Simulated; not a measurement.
# MnO3Ba, a composed functional: a self-consistent calculation at fixed positions

Program: an electronic-structure code (development build), plane waves with its own PAW datasets. The cell is a known structure type with other elements put in, at an estimated volume. It was generated, and needn't be a real material.

## Input

Lengths are in Å, energies in eV and positions fractional. Keys for the starting density, mixing and convergence are left out.

```yaml
crystal:
  lattice:
    - [4.062329, 0.0, 0.0]
    - [0.0, 4.062329, 0.0]
    - [0.0, 0.0, 4.062329]
  atoms:
    - { symbol: Mn, position: [0.5, 0.5, 0.5], spin: 4.5 }
    - { symbol: O, position: [0.5, 0.5, 0.0], spin: 0.0 }
    - { symbol: O, position: [0.0, 0.5, 0.5], spin: 0.0 }
    - { symbol: O, position: [0.5, 0.0, 0.5], spin: 0.0 }
    - { symbol: Ba, position: [0.0, 0.0, 0.0], spin: 0.0 }
kpoints:
  mp_grid: { grid: [3, 3, 3], shift: [0, 0, 0] }
magnetization:
  spin_polarized: true
scf:
  occupations: { method: fermi_dirac }
hamiltonian:
  pseudopotentials: { kind: paw }
  xc:
    exchange: pbe
    correlation: pbe
    exx: [{ coeff: 0.317, omega: 0.724 }, { coeff: 0.091 }]
basis:
  ecutwfc: 420
```

## Result

The hybrid ran on the mesh above. Its free energy and density were then corrected to a 5×5×5 mesh, by adding the change that a PBE run showed between the two meshes.

- Free energy: -11556.7766 eV per cell, -2311.3553 eV per atom (its zero depends on the PAW datasets)
- Valence electrons: 43
- Spin: collinear
- Total spin moment of the cell: about 3.9 μB

Electrons near each atom are the smooth valence density's integral over a sphere (radii in Å: Mn 1.40, O 0.95, Ba 1.40). The spheres may overlap, only waves up to 11 Å⁻¹ are summed, and the values aren't ionic charges. The spin moments are the program's own, from other spheres that don't overlap.

| Atom | Electrons | Spin moment, μB |
|---|---|---|
| Mn 1 | 14.65 | 3.22 |
| O 2 | 5.62 | 0.19 |
| O 3 | 5.62 | 0.19 |
| O 4 | 5.65 | -0.07 |
| Ba 5 | 7.40 | 0.00 |

Long-wave Fourier components of the smooth valence density, as the integral over the cell of the density times exp(-iG·r), in electrons:

| h k l | d, Å | Re | Im |
|---|---|---|---|
| 0 0 1 | 4.062 | -11.6 | 0.00 |
| 0 1 0 | 4.062 | -11.5 | 0.00 |
| 1 0 0 | 4.062 | -11.6 | 0.00 |
| 0 1 1 | 2.873 | 8.62 | 0.00 |
| 0 1 -1 | 2.873 | 8.62 | 0.00 |
| 1 0 1 | 2.873 | 8.67 | 0.00 |
| 1 0 -1 | 2.873 | 8.67 | 0.00 |
| 1 1 0 | 2.873 | 8.62 | 0.00 |
| 1 -1 0 | 2.873 | 8.62 | 0.00 |
| 1 1 1 | 2.345 | 4.28 | 0.00 |
| 1 1 -1 | 2.345 | 4.28 | 0.00 |
| 1 -1 1 | 2.345 | 4.28 | 0.00 |
| 1 -1 -1 | 2.345 | 4.28 | 0.00 |
| 0 0 2 | 2.031 | 17.8 | 0.00 |

This state isn't known to be the ground state. The atoms' spin moments are those before the correction to the finer mesh.
